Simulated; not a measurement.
# Sr4Cu2O4Cl4, PBE +U: a self-consistent calculation at fixed positions

Program: an electronic-structure code (development build), plane waves with its own PAW datasets. The cell matches entry 2002194 of the Crystallography Open Database, at 1.024 times its volume per atom.

## Input

Lengths are in Å, energies in eV and positions fractional. Keys for the starting density, mixing and convergence are left out.

```yaml
crystal:
  lattice:
    - [-2.00304379, 2.00304379, 7.87007243]
    - [4.00608758, -4.00608758, 15.74014486]
    - [2.00304379, 2.00304379, -7.87007243]
  atoms:
    - { symbol: Sr, position: [0.3922, 0.1961, 0.0] }
    - { symbol: Sr, position: [0.3922, 0.6961, 0.0] }
    - { symbol: Sr, position: [0.6078, 0.3039, 0.0] }
    - { symbol: Sr, position: [0.6078, 0.8039, 0.0] }
    - { symbol: Cu, position: [0.0, 0.0, 0.0], spin: 1.0 }
    - { symbol: Cu, position: [0.0, 0.5, 0.0], spin: 1.0 }
    - { symbol: O, position: [0.5, 0.0, 0.5] }
    - { symbol: O, position: [0.5, 0.5, 0.5] }
    - { symbol: O, position: [0.0, 0.25, 0.5] }
    - { symbol: O, position: [0.0, 0.75, 0.5] }
    - { symbol: Cl, position: [0.1832, 0.0916, 0.0] }
    - { symbol: Cl, position: [0.1832, 0.5916, 0.0] }
    - { symbol: Cl, position: [0.8168, 0.4084, 0.0] }
    - { symbol: Cl, position: [0.8168, 0.9084, 0.0] }
kpoints:
  mp_grid: { grid: [5, 3, 6], shift: [0.5, 0.0, 0.5] }
magnetization:
  spin_polarized: true
scf:
  occupations: { method: fermi_dirac }
hamiltonian:
  pseudopotentials: { kind: paw }
  xc: pbe
  hubbard:
    projectors: all-electron-ortho-atomic
    sites: [{ species: Cu, l: d, u_eff: 3.85 }]
basis:
  ecutwfc: 420
```

## Result

- Free energy: -34032.5803 eV per cell, -2430.8986 eV per atom (its zero depends on the PAW datasets)
- Energy extrapolated to zero smearing: -34032.5526 eV per cell
- Valence electrons: 130
- k-points at the start of the run: 45
- Spin: collinear, with every site's spin moment under 0.01 μB

Electrons near each atom are the smooth valence density's integral over a sphere (radii in Å: Sr 1.40, Cu 1.40, O 0.95, Cl 1.28). The spheres may overlap, only waves up to 11 Å⁻¹ are summed, and the values aren't ionic charges.

| Atom | Electrons |
|---|---|
| Sr 1 | 8.04 |
| Sr 2 | 8.04 |
| Sr 3 | 8.04 |
| Sr 4 | 8.04 |
| Cu 5 | 18.87 |
| Cu 6 | 18.87 |
| O 7 | 5.64 |
| O 8 | 5.64 |
| O 9 | 5.64 |
| O 10 | 5.64 |
| Cl 11 | 6.25 |
| Cl 12 | 6.25 |
| Cl 13 | 6.25 |
| Cl 14 | 6.25 |

Long-wave Fourier components of the smooth valence density, as its integral over the cell times exp(-iG·r), in electrons:

| h k l | d, Å | Re | Im |
|---|---|---|---|
| 1 2 -1 | 7.870 | 50.0 | 0.00 |
| 2 4 -2 | 3.935 | 28.7 | 0.00 |
| 0 2 -1 | 3.882 | 20.8 | 0.00 |
| 0 2 0 | 3.882 | 20.8 | 0.00 |
| 1 0 0 | 3.882 | 20.8 | 0.00 |
| 1 0 -1 | 3.882 | 20.8 | 0.00 |
| 1 4 -2 | 3.184 | 23.8 | 0.00 |
| 1 4 -1 | 3.184 | 23.8 | 0.00 |
| 2 2 -2 | 3.184 | 23.8 | 0.00 |
| 2 2 -1 | 3.184 | 23.8 | 0.00 |
| 1 -2 0 | 2.833 | 41.2 | 0.00 |
| 0 0 1 | 2.833 | 41.2 | 0.00 |
| 0 4 -1 | 2.665 | 6.48 | 0.00 |
| 1 2 0 | 2.665 | 6.48 | 0.00 |

This state isn't known to be the ground state.
